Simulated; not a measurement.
# Tl4Pd2Sr, a composed functional: a self-consistent calculation at fixed positions

Program: an electronic-structure code (development build), plane waves with its own PAW datasets. The cell is a crystal's, with a point defect. It was generated, and needn't be a real material.

## Input

Lengths are in Å, energies in eV and positions fractional. Keys for the starting density, mixing and convergence are left out.

```yaml
crystal:
  lattice:
    - [4.536273, -0.016942, 0.025985]
    - [2.288877, -5.36591, -0.002679]
    - [-0.047092, -0.0232, -8.116334]
  atoms:
    - { symbol: Tl, position: [0.138412, 0.699487, 0.492139] }
    - { symbol: Tl, position: [0.933018, 0.270146, 0.988295] }
    - { symbol: Tl, position: [0.817898, 0.270732, 0.528306] }
    - { symbol: Tl, position: [0.126294, 0.682068, 0.07411] }
    - { symbol: Pd, position: [0.405417, 0.358638, 0.802932] }
    - { symbol: Pd, position: [0.771798, 0.510913, 0.265135] }
    - { symbol: Sr, position: [0.479438, 0.068156, 0.294613] }
kpoints:
  mp_grid: { grid: [4, 4, 3], shift: [0.5, 0.5, 0.0] }
magnetization:
  spin_polarized: false
scf:
  occupations: { method: gaussian, width: 0.0852 }
  lower_state_search: "off"
hamiltonian:
  pseudopotentials: { kind: paw }
  xc: { exchange: r2scan, correlation: pbesol }
basis:
  ecutwfc: 500
```

## Result

- Free energy: -63441.9296 eV per cell, -9063.1328 eV per atom (its zero depends on the PAW datasets)
- Energy extrapolated to zero smearing: -63441.9221 eV per cell
- Valence electrons: 98
- k-points at the start of the run: 24
- Spin: not polarised

Electrons near each atom are the smooth valence density's integral over a sphere (radii in Å: Tl 1.40, Pd 1.40, Sr 1.40). The spheres may overlap, only waves up to 11 Å⁻¹ are summed, and the values aren't ionic charges.

| Atom | Electrons |
|---|---|
| Tl 1 | 11.29 |
| Tl 2 | 11.39 |
| Tl 3 | 11.44 |
| Tl 4 | 11.34 |
| Pd 5 | 17.20 |
| Pd 6 | 17.52 |
| Sr 7 | 8.09 |

Long-wave Fourier components of the smooth valence density, as its integral over the cell times exp(-iG·r), in electrons:

| h k l | d, Å | Re | Im |
|---|---|---|---|
| 0 0 1 | 8.116 | 0.45 | -12.0 |
| 0 1 0 | 5.357 | -28.9 | -15.4 |
| 0 1 1 | 4.483 | 12.0 | -2.79 |
| 0 1 -1 | 4.459 | -19.6 | -6.16 |
| 1 1 0 | 4.189 | 10.9 | 4.80 |
| 1 0 0 | 4.166 | 8.30 | 3.96 |
| 0 0 2 | 4.058 | 1.29 | 6.61 |
| 1 1 -1 | 3.735 | 14.9 | -7.65 |
| 1 0 -1 | 3.725 | -13.4 | 2.18 |
| 1 1 1 | 3.709 | -23.1 | 10.3 |
| 1 0 1 | 3.687 | 16.9 | -15.4 |
| 0 1 2 | 3.244 | 18.6 | 2.96 |
| 0 1 -2 | 3.226 | -1.70 | 7.58 |
| 1 1 -2 | 2.927 | 18.8 | 6.09 |

This state isn't known to be the ground state.
